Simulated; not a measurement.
# Sb3Au, HSE06 with spin-orbit coupling: a self-consistent calculation at fixed positions

Program: an electronic-structure code (development build), plane waves with its own PAW datasets. The cell matches entry 1510290 of the Crystallography Open Database, at 1.036 times its volume per atom.

## Input

Lengths are in Å, energies in eV and positions fractional. Keys for the starting density, mixing and convergence are left out.

```yaml
crystal:
  lattice:
    - [-3.076231, 3.076231, 3.076231]
    - [3.076231, -3.076231, 3.076231]
    - [3.076231, 3.076231, -3.076231]
  atoms:
    - { symbol: Sb, position: [0.0, 0.5, 0.5] }
    - { symbol: Sb, position: [0.5, 0.0, 0.5] }
    - { symbol: Sb, position: [0.5, 0.5, 0.0] }
    - { symbol: Au, position: [0.0, 0.0, 0.0] }
kpoints:
  mp_grid: { grid: [3, 3, 3], shift: [0, 0, 0] }
magnetization:
  noncollinear: true
  spin_orbit: true
scf:
  occupations: { method: fermi_dirac }
hamiltonian:
  pseudopotentials: { kind: paw_fr }
  xc: hse06
basis:
  ecutwfc: 420
```

## Result

The hybrid ran on the mesh above. Its free energy and density were then corrected to a 4×4×4 mesh, by adding the change that a PBE run showed between the two meshes.

- Free energy: -32624.8284 eV per cell, -8156.2071 eV per atom (its zero depends on the PAW datasets)
- Valence electrons: 64
- k-points at the start of the run: 4
- Spin: spinor wavefunctions, with every site's spin moment under 0.01 μB

Electrons near each atom are the smooth valence density's integral over a sphere (radii in Å: Sb 1.40, Au 1.40). The spheres may overlap, only waves up to 11 Å⁻¹ are summed, and the values aren't ionic charges.

| Atom | Electrons |
|---|---|
| Sb 1 | 12.94 |
| Sb 2 | 12.94 |
| Sb 3 | 12.94 |
| Au 4 | 17.69 |

Long-wave Fourier components of the smooth valence density, as its integral over the cell times exp(-iG·r), in electrons:

| h k l | d, Å | Re | Im |
|---|---|---|---|
| 0 0 1 | 4.350 | 3.68 | 0.00 |
| 0 1 0 | 4.350 | 3.68 | 0.00 |
| 0 1 -1 | 4.350 | 3.68 | 0.00 |
| 1 0 0 | 4.350 | 3.68 | 0.00 |
| 1 0 -1 | 4.350 | 3.68 | 0.00 |
| 1 -1 0 | 4.350 | 3.68 | 0.00 |
| 1 1 -1 | 3.076 | 38.9 | 0.00 |
| 1 -1 1 | 3.076 | 38.9 | 0.00 |
| 1 -1 -1 | 3.076 | 38.9 | 0.00 |
| 0 1 1 | 2.512 | 2.26 | 0.00 |
| 0 1 -2 | 2.512 | 2.26 | 0.00 |
| 0 2 -1 | 2.512 | 2.26 | 0.00 |
| 1 0 1 | 2.512 | 2.26 | 0.00 |
| 1 0 -2 | 2.512 | 2.26 | 0.00 |

This state isn't known to be the ground state.
